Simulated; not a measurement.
# Ta2S4Cu2, r2SCAN: a self-consistent calculation at fixed positions

Program: an electronic-structure code (development build), plane waves with its own PAW datasets. The cell is a known structure type with other elements put in, at an estimated volume. It was generated, and needn't be a real material.

## Input

Lengths are in Å, energies in eV and positions fractional. Keys for the starting density, mixing and convergence are left out.

```yaml
crystal:
  lattice:
    - [1.58016443, 2.73692162, 0.0]
    - [-1.58016443, 2.73692162, 0.0]
    - [0.0, 0.0, 16.66780171]
  atoms:
    - { symbol: Ta, position: [0.3333, 0.3334, 0.25] }
    - { symbol: Ta, position: [0.6666, 0.6667, 0.75] }
    - { symbol: S, position: [0.0, 0.0, 0.1606] }
    - { symbol: S, position: [0.0, 0.0, 0.6606] }
    - { symbol: S, position: [0.0, 0.0, 0.3394] }
    - { symbol: S, position: [0.0, 0.0, 0.8394] }
    - { symbol: Cu, position: [0.0, 0.0, 0.0], spin: -3.34 }
    - { symbol: Cu, position: [0.0, 0.0, 0.5], spin: -4.0 }
kpoints:
  mp_grid: { grid: [7, 7, 1], shift: [0.0, 0.0, 0.5] }
magnetization:
  spin_polarized: true
scf:
  occupations: { method: gaussian, width: 0.0523 }
  lower_state_search: "off"
hamiltonian:
  pseudopotentials: { kind: paw }
  xc: r2scan
basis:
  ecutwfc: 500
```

## Result

- Free energy: -36778.2579 eV per cell, -4597.2822 eV per atom (its zero depends on the PAW datasets)
- Valence electrons: 88
- Spin: collinear
- Total spin moment of the cell: about 0.5 μB

Electrons near each atom are the smooth valence density's integral over a sphere (radii in Å: Ta 1.40, S 1.32, Cu 1.40). The spheres may overlap, only waves up to 11 Å⁻¹ are summed, and the values aren't ionic charges. The spin moments are the program's own, from other spheres that don't overlap.

| Atom | Electrons | Spin moment, μB |
|---|---|---|
| Ta 1 | 11.85 | 0.06 |
| Ta 2 | 11.85 | 0.06 |
| S 3 | 5.74 | 0.02 |
| S 4 | 5.74 | 0.02 |
| S 5 | 5.74 | 0.02 |
| S 6 | 5.74 | 0.02 |
| Cu 7 | 18.06 | 0.03 |
| Cu 8 | 18.06 | 0.03 |

Long-wave Fourier components of the smooth valence density, as its integral over the cell times exp(-iG·r), in electrons:

| h k l | d, Å | Re | Im |
|---|---|---|---|
| 0 0 2 | 8.334 | 3.62 | 0.00 |
| 0 0 4 | 4.167 | 40.6 | 0.00 |
| 0 0 6 | 2.778 | 25.0 | 0.00 |
| 0 1 0 | 2.737 | 30.9 | 0.00 |
| 1 0 0 | 2.737 | 30.9 | 0.00 |
| 1 1 0 | 2.737 | 30.9 | 0.00 |
| 0 1 1 | 2.701 | -10.0 | 0.00 |
| 0 1 -1 | 2.701 | 10.0 | 0.00 |
| 1 0 1 | 2.701 | -10.0 | 0.00 |
| 1 0 -1 | 2.701 | 10.0 | 0.00 |
| 1 1 1 | 2.701 | 10.0 | 0.00 |
| 1 1 -1 | 2.701 | -10.0 | 0.00 |
| 0 1 2 | 2.600 | 29.2 | 0.00 |
| 0 1 -2 | 2.600 | 29.2 | 0.00 |

This state isn't known to be the ground state.
